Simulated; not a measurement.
# Bi2CO5, a composed functional: a self-consistent calculation at fixed positions

Program: an electronic-structure code (development build), plane waves with its own PAW datasets. The cell is strained, with displaced atoms. It was generated, and needn't be a real material.

## Input

Lengths are in Å, energies in eV and positions fractional. Keys for the starting density, mixing and convergence are left out.

```yaml
crystal:
  lattice:
    - [0.025994, 3.866396, -0.048295]
    - [3.881788, 0.026015, -0.01494]
    - [1.980322, 2.031709, -6.694688]
  atoms:
    - { symbol: Bi, position: [0.012058, 0.001123, 0.014038] }
    - { symbol: Bi, position: [0.705097, 0.65607, 0.625261] }
    - { symbol: C, position: [0.379372, 0.335397, 0.313033] }
    - { symbol: O, position: [0.603719, 0.077748, 0.788224] }
    - { symbol: O, position: [0.105971, 0.631669, 0.794153] }
    - { symbol: O, position: [0.593479, 0.310849, 0.39247] }
    - { symbol: O, position: [0.03493, 0.313472, 0.38753] }
    - { symbol: O, position: [0.421871, 0.466985, 0.115022] }
kpoints:
  mp_grid: { grid: [5, 5, 3], shift: [0.0, 0.0, 0.5] }
magnetization:
  spin_polarized: false
scf:
  occupations: { method: cold, width: 0.0185 }
  lower_state_search: "off"
hamiltonian:
  pseudopotentials: { kind: paw }
  xc: { exchange: { slater: 0.88, rpbe: 0.12 }, correlation: lda }
basis:
  ecutwfc: 420
```

## Result

- Free energy: -27300.6296 eV per cell, -3412.5787 eV per atom (its zero depends on the PAW datasets)
- Energy extrapolated to zero smearing: -27300.6294 eV per cell
- Valence electrons: 64
- k-points at the start of the run: 38
- Spin: not polarised

Electrons near each atom are the smooth valence density's integral over a sphere (radii in Å: Bi 1.40, C 1.06, O 0.95). The spheres may overlap, only waves up to 11 Å⁻¹ are summed, and the values aren't ionic charges.

| Atom | Electrons |
|---|---|
| Bi 1 | 12.50 |
| Bi 2 | 12.78 |
| C 3 | 6.60 |
| O 4 | 5.63 |
| O 5 | 5.62 |
| O 6 | 6.27 |
| O 7 | 6.05 |
| O 8 | 5.84 |

Long-wave Fourier components of the smooth valence density, as the integral over the cell of the density times exp(-iG·r), in electrons:

| h k l | d, Å | Re | Im |
|---|---|---|---|
| 0 0 1 | 6.661 | 0.77 | 4.82 |
| 1 0 1 | 3.737 | -0.32 | -8.52 |
| 0 1 1 | 3.734 | -2.41 | 5.35 |
| 0 1 0 | 3.719 | -4.77 | -3.31 |
| 1 0 0 | 3.687 | 1.29 | 5.95 |
| 0 0 2 | 3.331 | 1.13 | 0.69 |
| 1 0 2 | 2.953 | 13.1 | 5.00 |
| 0 1 2 | 2.933 | 20.1 | 1.96 |
| 0 1 -1 | 2.912 | 23.3 | -1.08 |
| 1 0 -1 | 2.880 | 13.1 | -8.99 |
| 1 1 1 | 2.757 | 10.4 | -0.84 |
| 1 -1 0 | 2.721 | 9.74 | -1.91 |
| 1 1 2 | 2.569 | 2.51 | -8.29 |
| 1 -1 1 | 2.530 | 5.07 | -4.82 |

This state isn't known to be the ground state.
